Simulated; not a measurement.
# CrRb2F6, PBE: a self-consistent calculation at fixed positions

Program: an electronic-structure code (development build), plane waves with its own PAW datasets. The cell matches entry 1541454 of the Crystallography Open Database, at 0.999 times its volume per atom.

## Input

Lengths are in Å, energies in eV and positions fractional. Keys for the starting density, mixing and convergence are left out.

```yaml
crystal:
  lattice:
    - [0.0, 4.25972, 4.25972]
    - [4.25972, 0.0, 4.25972]
    - [4.25972, 4.25972, 0.0]
  atoms:
    - { symbol: Cr, position: [0.0, 0.0, 0.0] }
    - { symbol: Rb, position: [0.25, 0.25, 0.25] }
    - { symbol: Rb, position: [0.75, 0.75, 0.75] }
    - { symbol: F, position: [0.798, 0.202, 0.202] }
    - { symbol: F, position: [0.202, 0.798, 0.202] }
    - { symbol: F, position: [0.202, 0.798, 0.798] }
    - { symbol: F, position: [0.798, 0.202, 0.798] }
    - { symbol: F, position: [0.202, 0.202, 0.798] }
    - { symbol: F, position: [0.798, 0.798, 0.202] }
kpoints:
  mp_grid: { grid: [4, 4, 4], shift: [0.0, 0.0, 0.0] }
magnetization:
  spin_polarized: false
scf:
  occupations: { method: fermi_dirac, width: 0.0105 }
  lower_state_search: "off"
hamiltonian:
  pseudopotentials: { kind: paw }
  xc: pbe
basis:
  ecutwfc: 420
```

## Result

- Free energy: -14768.4768 eV per cell, -1640.9419 eV per atom (its zero depends on the PAW datasets)
- Energy extrapolated to zero smearing: -14768.4684 eV per cell
- Valence electrons: 74
- k-points at the start of the run: 8
- Spin: not polarised

Electrons near each atom are the smooth valence density's integral over a sphere (radii in Å: Cr 1.40, Rb 1.40, F 0.96). The spheres may overlap, only waves up to 11 Å⁻¹ are summed, and the values aren't ionic charges.

| Atom | Electrons |
|---|---|
| Cr 1 | 17.39 |
| Rb 2 | 7.46 |
| Rb 3 | 7.46 |
| F 4 | 6.78 |
| F 5 | 6.78 |
| F 6 | 6.78 |
| F 7 | 6.78 |
| F 8 | 6.78 |
| F 9 | 6.78 |

Long-wave Fourier components of the smooth valence density, as its integral over the cell times exp(-iG·r), in electrons:

| h k l | d, Å | Re | Im |
|---|---|---|---|
| 0 0 1 | 4.919 | 23.0 | 0.00 |
| 0 1 0 | 4.919 | 23.0 | 0.00 |
| 1 0 0 | 4.919 | 23.0 | 0.00 |
| 1 1 1 | 4.919 | 23.0 | 0.00 |
| 0 1 1 | 4.260 | 14.0 | 0.00 |
| 1 0 1 | 4.260 | 14.0 | 0.00 |
| 1 1 0 | 4.260 | 14.0 | 0.00 |
| 0 1 -1 | 3.012 | 10.5 | 0.00 |
| 1 0 -1 | 3.012 | 10.5 | 0.00 |
| 1 1 2 | 3.012 | 10.5 | 0.00 |
| 1 2 1 | 3.012 | 10.5 | 0.00 |
| 1 -1 0 | 3.012 | 10.5 | 0.00 |
| 2 1 1 | 3.012 | 10.5 | 0.00 |
| 0 1 2 | 2.569 | 6.31 | 0.00 |

This state isn't known to be the ground state.
